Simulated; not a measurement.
# HNd, a composed functional: a self-consistent calculation at fixed positions

Program: an electronic-structure code (development build), plane waves with its own PAW datasets. The cell is a known structure type with other elements put in, at an estimated volume. It was generated, and needn't be a real material.

## Input

Lengths are in Å, energies in eV and positions fractional. Keys for the starting density, mixing and convergence are left out.

```yaml
crystal:
  lattice:
    - [3.418472, 0.0, 0.0]
    - [0.0, 3.418472, 0.0]
    - [0.0, 0.0, 3.418472]
  atoms:
    - { symbol: H, position: [0.5, 0.5, 0.5] }
    - { symbol: Nd, position: [0.0, 0.0, 0.0] }
kpoints:
  mp_grid: { grid: [5, 5, 5], shift: [0.5, 0.5, 0.5] }
magnetization:
  spin_polarized: false
scf:
  occupations: { method: fermi_dirac }
  lower_state_search: standard
hamiltonian:
  pseudopotentials: { kind: paw }
  xc: { exchange: r2scan, correlation: pbesol }
basis:
  ecutwfc: 500
```

## Result

- Free energy: -7368.7756 eV per cell, -3684.3878 eV per atom (its zero depends on the PAW datasets)
- Energy extrapolated to zero smearing: -7368.6270 eV per cell
- Valence electrons: 15
- k-points at the start of the run: 63 (the crystal's symmetry wasn't imposed)
- Spin: not polarised

Electrons near each atom are the smooth valence density's integral over a sphere (radii in Å: H 0.66, Nd 1.40). The spheres may overlap, only waves up to 11 Å⁻¹ are summed, and the values aren't ionic charges.

| Atom | Electrons |
|---|---|
| H 1 | 0.56 |
| Nd 2 | 11.61 |

Long-wave Fourier components of the smooth valence density, as its integral over the cell times exp(-iG·r), in electrons:

| h k l | d, Å | Re | Im |
|---|---|---|---|
| 0 0 1 | 3.418 | 6.80 | 0.00 |
| 0 1 0 | 3.418 | 6.80 | 0.00 |
| 1 0 0 | 3.418 | 6.80 | 0.00 |
| 0 1 1 | 2.417 | 5.36 | 0.00 |
| 0 1 -1 | 2.417 | 5.36 | 0.00 |
| 1 0 1 | 2.417 | 5.36 | 0.00 |
| 1 0 -1 | 2.417 | 5.36 | 0.00 |
| 1 1 0 | 2.417 | 5.36 | 0.00 |
| 1 -1 0 | 2.417 | 5.36 | 0.00 |
| 1 1 1 | 1.974 | 2.73 | 0.00 |
| 1 1 -1 | 1.974 | 2.73 | 0.00 |
| 1 -1 1 | 1.974 | 2.73 | 0.00 |
| 1 -1 -1 | 1.974 | 2.73 | 0.00 |
| 0 0 2 | 1.709 | 2.31 | 0.00 |

This state isn't known to be the ground state.
